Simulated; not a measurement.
# Bi2N2O2, PBE: a self-consistent calculation at fixed positions

Program: an electronic-structure code (development build), plane waves with its own PAW datasets. The cell is a known structure type with other elements put in, at an estimated volume. It was generated, and needn't be a real material.

## Input

Lengths are in Å, energies in eV and positions fractional. Keys for the starting density, mixing and convergence are left out.

```yaml
crystal:
  lattice:
    - [3.669394, 0.0, 0.0]
    - [0.0, 3.669394, 0.0]
    - [0.0, 0.0, 6.090256]
  atoms:
    - { symbol: Bi, position: [0.0, 0.5, 0.2077] }
    - { symbol: Bi, position: [0.5, 0.0, 0.7923] }
    - { symbol: "N", position: [0.0, 0.5, 0.6524] }
    - { symbol: "N", position: [0.5, 0.0, 0.3476] }
    - { symbol: O, position: [0.0, 0.0, 0.0] }
    - { symbol: O, position: [0.5, 0.5, 0.0] }
kpoints:
  mp_grid: { grid: [5, 5, 3], shift: [0.0, 0.0, 0.0] }
magnetization:
  spin_polarized: false
scf:
  occupations: { method: methfessel_paxton, width: 0.0687 }
  lower_state_search: "off"
hamiltonian:
  pseudopotentials: { kind: paw }
  xc: pbe
basis:
  ecutwfc: 420
```

## Result

- Free energy: -26685.9117 eV per cell, -4447.6520 eV per atom (its zero depends on the PAW datasets)
- Energy extrapolated to zero smearing: -26685.9118 eV per cell
- Valence electrons: 52
- k-points at the start of the run: 12
- Spin: not polarised

Electrons near each atom are the smooth valence density's integral over a sphere (radii in Å: Bi 1.40, N 1.02, O 0.95). The spheres may overlap, only waves up to 11 Å⁻¹ are summed, and the values aren't ionic charges.

| Atom | Electrons |
|---|---|
| Bi 1 | 12.72 |
| Bi 2 | 12.72 |
| N 3 | 4.39 |
| N 4 | 4.39 |
| O 5 | 5.73 |
| O 6 | 5.73 |

Long-wave Fourier components of the smooth valence density, as its integral over the cell times exp(-iG·r), in electrons:

| h k l | d, Å | Re | Im |
|---|---|---|---|
| 0 0 1 | 6.090 | 12.4 | 0.00 |
| 0 1 1 | 3.143 | 0.00 | 10.1 |
| 0 1 -1 | 3.143 | 0.00 | -10.1 |
| 1 0 1 | 3.143 | 0.00 | -10.1 |
| 1 0 -1 | 3.143 | 0.00 | 10.1 |
| 0 0 2 | 3.045 | -7.01 | 0.00 |
| 1 1 0 | 2.595 | -10.9 | 0.00 |
| 1 -1 0 | 2.595 | -10.9 | 0.00 |
| 1 1 1 | 2.387 | 7.38 | 0.00 |
| 1 1 -1 | 2.387 | 7.38 | 0.00 |
| 1 -1 1 | 2.387 | 7.38 | 0.00 |
| 1 -1 -1 | 2.387 | 7.38 | 0.00 |
| 0 1 2 | 2.343 | 0.00 | 10.6 |
| 0 1 -2 | 2.343 | 0.00 | -10.6 |

This state isn't known to be the ground state.
